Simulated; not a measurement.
# Zn4S4, a composed functional: a self-consistent calculation at fixed positions

Program: an electronic-structure code (development build), plane waves with its own PAW datasets. The cell is a known structure type with other elements put in, at an estimated volume. It was generated, and needn't be a real material.

## Input

Lengths are in Å, energies in eV and positions fractional. Keys for the starting density, mixing and convergence are left out.

```yaml
crystal:
  lattice:
    - [-3.48757, 3.48757, 3.031403]
    - [3.48757, -3.48757, 3.031403]
    - [3.48757, 3.48757, -3.031403]
  atoms:
    - { symbol: Zn, position: [0.25, 0.25, 0.0] }
    - { symbol: Zn, position: [0.75, 0.75, 0.0] }
    - { symbol: Zn, position: [0.75, 0.25, 0.5] }
    - { symbol: Zn, position: [0.25, 0.75, 0.5] }
    - { symbol: S, position: [0.6784, 0.1784, 0.8568] }
    - { symbol: S, position: [0.1784, 0.3216, 0.5] }
    - { symbol: S, position: [0.3216, 0.8216, 0.1432] }
    - { symbol: S, position: [0.8216, 0.6784, 0.5] }
kpoints:
  mp_grid: { grid: [4, 4, 4], shift: [0.0, 0.0, 0.0] }
magnetization:
  spin_polarized: false
scf:
  occupations: { method: gaussian, width: 0.0932 }
  lower_state_search: "off"
hamiltonian:
  pseudopotentials: { kind: paw }
  xc:
    exchange: { pbe: { weight: 1.0, kappa: 0.642, mu: 0.164 } }
    correlation: pbesol
basis:
  ecutwfc: 420
```

## Result

- Free energy: -16764.9211 eV per cell, -2095.6151 eV per atom (its zero depends on the PAW datasets)
- Energy extrapolated to zero smearing: -16764.9190 eV per cell
- Valence electrons: 72
- k-points at the start of the run: 13
- Spin: not polarised

Electrons near each atom are the smooth valence density's integral over a sphere (radii in Å: Zn 1.40, S 1.32). The spheres may overlap, only waves up to 11 Å⁻¹ are summed, and the values aren't ionic charges.

| Atom | Electrons |
|---|---|
| Zn 1 | 10.67 |
| Zn 2 | 10.67 |
| Zn 3 | 11.53 |
| Zn 4 | 11.53 |
| S 5 | 5.27 |
| S 6 | 5.27 |
| S 7 | 5.27 |
| S 8 | 5.27 |

Long-wave Fourier components of the smooth valence density, as its integral over the cell times exp(-iG·r), in electrons:

| h k l | d, Å | Re | Im |
|---|---|---|---|
| 0 0 1 | 4.932 | -3.58 | 0.00 |
| 1 -1 0 | 4.932 | -3.58 | 0.00 |
| 1 -1 1 | 3.488 | 27.9 | 0.00 |
| 1 -1 -1 | 3.488 | 27.9 | 0.00 |
| 1 1 -1 | 3.031 | -22.9 | 0.00 |
| 0 1 1 | 2.774 | 6.38 | 0.00 |
| 0 1 -2 | 2.774 | -6.38 | 0.00 |
| 1 0 1 | 2.774 | -6.38 | 0.00 |
| 1 0 -2 | 2.774 | 6.38 | 0.00 |
| 2 -1 0 | 2.774 | 6.38 | 0.00 |
| 2 -1 -1 | 2.774 | -6.38 | 0.00 |
| 1 -2 0 | 2.774 | -6.38 | 0.00 |
| 1 -2 1 | 2.774 | 6.38 | 0.00 |
| 0 2 -1 | 2.583 | -1.37 | 0.00 |

This state isn't known to be the ground state.
